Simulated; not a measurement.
# WHg, a composed functional: a self-consistent calculation at fixed positions

Program: an electronic-structure code (development build), plane waves with its own PAW datasets. The cell is a known structure type with other elements put in, at an estimated volume. It was generated, and needn't be a real material.

## Input

Lengths are in Å, energies in eV and positions fractional. Keys for the starting density, mixing and convergence are left out.

```yaml
crystal:
  lattice:
    - [0.0, 2.46367722, 2.46367722]
    - [2.46367722, 0.0, 2.46367722]
    - [2.46367722, 2.46367722, 0.0]
  atoms:
    - { symbol: W, position: [0.5, 0.5, 0.5], spin: 1.0 }
    - { symbol: Hg, position: [0.0, 0.0, 0.0] }
kpoints:
  mp_grid: { grid: [4, 4, 4], shift: [0, 0, 0] }
magnetization:
  spin_polarized: true
scf:
  occupations: { method: fermi_dirac }
hamiltonian:
  pseudopotentials: { kind: paw }
  xc:
    exchange: pbe
    correlation: pbe
    exx: { coeff: 0.167, omega: 0.334 }
basis:
  ecutwfc: 420
```

## Result

The hybrid ran on the mesh above. Its free energy and density were then corrected to a 6×6×6 mesh, by adding the change that a PBE run showed between the two meshes.

- Free energy: -24194.5614 eV per cell, -12097.2807 eV per atom (its zero depends on the PAW datasets)
- Valence electrons: 34
- k-points at the start of the run: 8
- Spin: collinear, with every site's spin moment under 0.01 μB

Electrons near each atom are the smooth valence density's integral over a sphere (radii in Å: W 1.40, Hg 1.40). The spheres may overlap, only waves up to 11 Å⁻¹ are summed, and the values aren't ionic charges.

| Atom | Electrons |
|---|---|
| W 1 | 13.02 |
| Hg 2 | 19.76 |

Long-wave Fourier components of the smooth valence density, as its integral over the cell times exp(-iG·r), in electrons:

| h k l | d, Å | Re | Im |
|---|---|---|---|
| 0 0 1 | 2.845 | 5.01 | 0.00 |
| 0 1 0 | 2.845 | 5.01 | 0.00 |
| 1 0 0 | 2.845 | 5.01 | 0.00 |
| 1 1 1 | 2.845 | 5.01 | 0.00 |
| 0 1 1 | 2.464 | 15.8 | 0.00 |
| 1 0 1 | 2.464 | 15.8 | 0.00 |
| 1 1 0 | 2.464 | 15.8 | 0.00 |
| 0 1 -1 | 1.742 | 8.86 | 0.00 |
| 1 0 -1 | 1.742 | 8.86 | 0.00 |
| 1 1 2 | 1.742 | 8.86 | 0.00 |
| 1 2 1 | 1.742 | 8.86 | 0.00 |
| 1 -1 0 | 1.742 | 8.86 | 0.00 |
| 2 1 1 | 1.742 | 8.86 | 0.00 |
| 0 1 2 | 1.486 | 2.36 | 0.00 |

This state isn't known to be the ground state.
